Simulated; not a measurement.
# SnI4, HSE06 with spin-orbit coupling: a self-consistent calculation at fixed positions

Program: an electronic-structure code (development build), plane waves with its own PAW datasets. The cell matches entry 1010043 of the Crystallography Open Database, at 1.040 times its volume per atom.

## Input

Lengths are in Å, energies in eV and positions fractional. Keys for the starting density, mixing and convergence are left out.

```yaml
crystal:
  lattice:
    - [6.200236, 0.0, 0.0]
    - [0.0, 6.200236, 0.0]
    - [0.0, 0.0, 6.200236]
  atoms:
    - { symbol: Sn, position: [0.0, 0.0, 0.0] }
    - { symbol: I, position: [0.25, 0.25, 0.25] }
    - { symbol: I, position: [0.75, 0.75, 0.25] }
    - { symbol: I, position: [0.25, 0.75, 0.75] }
    - { symbol: I, position: [0.75, 0.25, 0.75] }
kpoints:
  mp_grid: { grid: [2, 2, 2], shift: [0, 0, 0] }
magnetization:
  noncollinear: true
  spin_orbit: true
scf:
  occupations: { method: fermi_dirac }
hamiltonian:
  pseudopotentials: { kind: paw_fr }
  xc: hse06
basis:
  ecutwfc: 420
```

## Result

The hybrid ran on the mesh above. Its free energy and density were then corrected to a 3×3×3 mesh, by adding the change that a PBE run showed between the two meshes.

- Free energy: -36089.9809 eV per cell, -7217.9962 eV per atom (its zero depends on the PAW datasets)
- Valence electrons: 82
- k-points at the start of the run: 4
- Spin: spinor wavefunctions, with every site's spin moment under 0.01 μB

Electrons near each atom are the smooth valence density's integral over a sphere (radii in Å: Sn 1.40, I 1.40). The spheres may overlap, only waves up to 11 Å⁻¹ are summed, and the values aren't ionic charges.

| Atom | Electrons |
|---|---|
| Sn 1 | 12.21 |
| I 2 | 15.09 |
| I 3 | 15.09 |
| I 4 | 15.09 |
| I 5 | 15.09 |

Long-wave Fourier components of the smooth valence density, as its integral over the cell times exp(-iG·r), in electrons:

| h k l | d, Å | Re | Im |
|---|---|---|---|
| 0 0 1 | 6.200 | 11.9 | 0.00 |
| 0 1 0 | 6.200 | 11.9 | 0.00 |
| 1 0 0 | 6.200 | 11.9 | 0.00 |
| 0 1 1 | 4.384 | 10.1 | 0.00 |
| 0 1 -1 | 4.384 | 10.1 | 0.00 |
| 1 0 1 | 4.384 | 10.1 | 0.00 |
| 1 0 -1 | 4.384 | 10.1 | 0.00 |
| 1 1 0 | 4.384 | 10.1 | 0.00 |
| 1 -1 0 | 4.384 | 10.1 | 0.00 |
| 1 1 1 | 3.580 | 9.25 | 46.4 |
| 1 1 -1 | 3.580 | 9.25 | -46.4 |
| 1 -1 1 | 3.580 | 9.25 | -46.4 |
| 1 -1 -1 | 3.580 | 9.25 | 46.4 |
| 0 0 2 | 3.100 | -33.2 | 0.00 |

This state isn't known to be the ground state.
